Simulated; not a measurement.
# BiNaF6, r2SCAN: a self-consistent calculation at fixed positions

Program: an electronic-structure code (development build), plane waves with its own PAW datasets. The cell matches entry 1527497 of the Crystallography Open Database, at 1.002 times its volume per atom.

## Input

Lengths are in Å, energies in eV and positions fractional. Keys for the starting density, mixing and convergence are left out.

```yaml
crystal:
  lattice:
    - [5.472548, 0.0, 0.0]
    - [-2.736274, 4.739368, 0.0]
    - [0.0, -3.159576, 5.057533]
  atoms:
    - { symbol: Bi, position: [0.0, 0.0, 0.0] }
    - { symbol: Na, position: [0.5, 0.0, 0.5] }
    - { symbol: F, position: [0.399, 0.214, 0.24] }
    - { symbol: F, position: [0.026, 0.425, 0.24] }
    - { symbol: F, position: [0.815, 0.841, 0.24] }
    - { symbol: F, position: [0.601, 0.786, 0.76] }
    - { symbol: F, position: [0.974, 0.575, 0.76] }
    - { symbol: F, position: [0.185, 0.159, 0.76] }
kpoints:
  mp_grid: { grid: [4, 5, 4], shift: [0.5, 0.5, 0.0] }
magnetization:
  spin_polarized: false
scf:
  occupations: { method: cold, width: 0.1239 }
  lower_state_search: "off"
hamiltonian:
  pseudopotentials: { kind: paw }
  xc: r2scan
basis:
  ecutwfc: 500
```

## Result

- Free energy: -18759.1224 eV per cell, -2344.8903 eV per atom (its zero depends on the PAW datasets)
- Energy extrapolated to zero smearing: -18759.1224 eV per cell
- Valence electrons: 66
- k-points at the start of the run: 40
- Spin: not polarised

Electrons near each atom are the smooth valence density's integral over a sphere (radii in Å: Bi 1.40, Na 1.40, F 0.96). The spheres may overlap, only waves up to 11 Å⁻¹ are summed, and the values aren't ionic charges.

| Atom | Electrons |
|---|---|
| Bi 1 | 13.14 |
| Na 2 | 8.13 |
| F 3 | 6.70 |
| F 4 | 6.70 |
| F 5 | 6.70 |
| F 6 | 6.70 |
| F 7 | 6.70 |
| F 8 | 6.70 |

Long-wave Fourier components of the smooth valence density, as its integral over the cell times exp(-iG·r), in electrons:

| h k l | d, Å | Re | Im |
|---|---|---|---|
| 0 0 1 | 5.058 | 5.84 | 0.00 |
| 0 1 -1 | 4.524 | 10.3 | 0.00 |
| 1 0 0 | 4.524 | 10.3 | 0.00 |
| 1 -1 0 | 4.524 | 10.3 | 0.00 |
| 0 1 0 | 4.019 | 15.5 | 0.00 |
| 1 0 -1 | 4.019 | 15.5 | 0.00 |
| 1 -1 1 | 4.019 | 15.5 | 0.00 |
| 0 1 -2 | 2.961 | 16.4 | 0.00 |
| 1 0 1 | 2.961 | 16.4 | 0.00 |
| 1 -1 -1 | 2.961 | 16.4 | 0.00 |
| 1 1 -1 | 2.736 | -0.26 | 0.00 |
| 1 -2 1 | 2.736 | -0.26 | 0.00 |
| 2 -1 0 | 2.736 | -0.26 | 0.00 |
| 1 0 -2 | 2.556 | -5.71 | 0.00 |

This state isn't known to be the ground state.
